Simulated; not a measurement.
# PtIn2, PBE0 with spin-orbit coupling: a self-consistent calculation at fixed positions

Program: an electronic-structure code (development build), plane waves with its own PAW datasets. The cell is strained, with displaced atoms. It was generated, and needn't be a real material.

## Input

Lengths are in Å, energies in eV and positions fractional. Keys for the starting density, mixing and convergence are left out.

```yaml
crystal:
  lattice:
    - [0.043443, 3.232023, 3.111778]
    - [3.155846, 0.031384, 3.123837]
    - [3.253514, 3.34175, -0.066284]
  atoms:
    - { symbol: Pt, position: [0.004468, 0.044074, 0.011744] }
    - { symbol: In, position: [0.217647, 0.227089, 0.263113] }
    - { symbol: In, position: [0.778926, 0.704093, 0.765259] }
kpoints:
  mp_grid: { grid: [3, 3, 3], shift: [0, 0, 0] }
magnetization:
  noncollinear: true
  spin_orbit: true
scf:
  occupations: { method: fermi_dirac, width: 0.0155 }
hamiltonian:
  pseudopotentials: { kind: paw_fr }
  xc: pbe0
basis:
  ecutwfc: 420
```

## Result

The hybrid ran on the mesh above. Its free energy and density were then corrected to a 5×5×5 mesh, by adding the change that a PBE run showed between the two meshes.

- Free energy: -23733.1021 eV per cell, -7911.0340 eV per atom (its zero depends on the PAW datasets)
- Valence electrons: 44
- k-points at the start of the run: 14
- Spin: spinor wavefunctions, with every site's spin moment under 0.01 μB

Electrons near each atom are the smooth valence density's integral over a sphere (radii in Å: Pt 1.40, In 1.40). The spheres may overlap, only waves up to 11 Å⁻¹ are summed, and the values aren't ionic charges.

| Atom | Electrons |
|---|---|
| Pt 1 | 17.26 |
| In 2 | 11.61 |
| In 3 | 11.60 |

Long-wave Fourier components of the smooth valence density, as its integral over the cell times exp(-iG·r), in electrons:

| h k l | d, Å | Re | Im |
|---|---|---|---|
| 0 0 1 | 3.800 | 13.1 | -0.97 |
| 1 1 1 | 3.696 | 9.70 | -5.13 |
| 0 1 0 | 3.650 | 11.0 | -3.82 |
| 1 0 0 | 3.633 | 16.0 | -0.32 |
| 1 0 1 | 3.268 | -4.11 | 0.05 |
| 0 1 1 | 3.180 | -4.90 | -5.98 |
| 1 1 0 | 3.150 | -4.34 | -6.96 |
| 1 1 2 | 2.330 | 18.7 | -2.97 |
| 0 1 -1 | 2.296 | 18.5 | 1.82 |
| 1 0 -1 | 2.256 | 18.6 | 1.45 |
| 2 1 1 | 2.241 | 17.4 | -1.47 |
| 1 -1 0 | 2.231 | 17.8 | -0.29 |
| 1 2 1 | 2.220 | 16.1 | -0.79 |
| 1 0 2 | 2.000 | 4.28 | -0.78 |

This state isn't known to be the ground state.
